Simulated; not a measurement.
# Pd5Te4, PBE: a self-consistent calculation at fixed positions

Program: an electronic-structure code (development build), plane waves with its own PAW datasets. The cell is a crystal's, with a point defect. It was generated, and needn't be a real material.

## Input

Lengths are in Å, energies in eV and positions fractional. Keys for the starting density, mixing and convergence are left out.

```yaml
crystal:
  lattice:
    - [-5.923268, 0.048119, -0.069669]
    - [0.069669, -0.026326, 5.850268]
    - [2.94835, 5.874374, 2.933642]
  atoms:
    - { symbol: Pd, position: [0.005894, 0.986357, 0.010489] }
    - { symbol: Pd, position: [0.503185, 0.501396, 0.997271] }
    - { symbol: Pd, position: [0.740816, 0.793167, 0.50485] }
    - { symbol: Pd, position: [0.26572, 0.268651, 0.450512] }
    - { symbol: Te, position: [0.736214, 0.248128, 0.495492] }
    - { symbol: Te, position: [0.243784, 0.722834, 0.49347] }
    - { symbol: Te, position: [0.995849, 0.493512, 0.009995] }
    - { symbol: Te, position: [0.523122, 0.993718, 0.001564] }
    - { symbol: Pd, position: [0.877411, 0.209462, 0.233745] }
kpoints:
  mp_grid: { grid: [4, 4, 3], shift: [0.0, 0.0, 0.0] }
magnetization:
  spin_polarized: false
scf:
  occupations: { method: fermi_dirac }
  lower_state_search: "off"
hamiltonian:
  pseudopotentials: { kind: paw }
  xc: pbe
basis:
  ecutwfc: 420
```

## Result

- Free energy: -62781.8874 eV per cell, -6975.7653 eV per atom (its zero depends on the PAW datasets)
- Energy extrapolated to zero smearing: -62781.7690 eV per cell
- Valence electrons: 154
- k-points at the start of the run: 26
- Spin: not polarised

Electrons near each atom are the smooth valence density's integral over a sphere (radii in Å: Pd 1.40, Te 1.40). The spheres may overlap, only waves up to 11 Å⁻¹ are summed, and the values aren't ionic charges.

| Atom | Electrons |
|---|---|
| Pd 1 | 17.15 |
| Pd 2 | 17.32 |
| Pd 3 | 17.16 |
| Pd 4 | 17.45 |
| Te 5 | 14.16 |
| Te 6 | 13.97 |
| Te 7 | 14.48 |
| Te 8 | 13.99 |
| Pd 9 | 18.31 |

Long-wave Fourier components of the smooth valence density, as its integral over the cell times exp(-iG·r), in electrons:

| h k l | d, Å | Re | Im |
|---|---|---|---|
| 0 0 1 | 5.911 | 2.35 | -22.9 |
| 1 0 0 | 5.329 | 8.15 | 12.8 |
| 1 0 -1 | 5.261 | -1.19 | 14.8 |
| 0 1 0 | 5.261 | 4.10 | -14.1 |
| 0 1 1 | 5.224 | -19.7 | -3.83 |
| 1 -1 -1 | 4.211 | -11.5 | -7.86 |
| 1 1 0 | 4.113 | 12.4 | 3.01 |
| 1 -1 0 | 3.459 | 2.89 | 16.5 |
| 1 -1 -2 | 3.401 | 10.8 | -12.4 |
| 1 1 1 | 3.384 | 4.24 | -16.4 |
| 1 1 -1 | 3.368 | 15.6 | -0.56 |
| 1 0 1 | 3.305 | 7.61 | -8.25 |
| 0 1 -1 | 3.281 | 15.8 | 2.79 |
| 1 0 -2 | 3.256 | -20.9 | 1.09 |

This state isn't known to be the ground state.
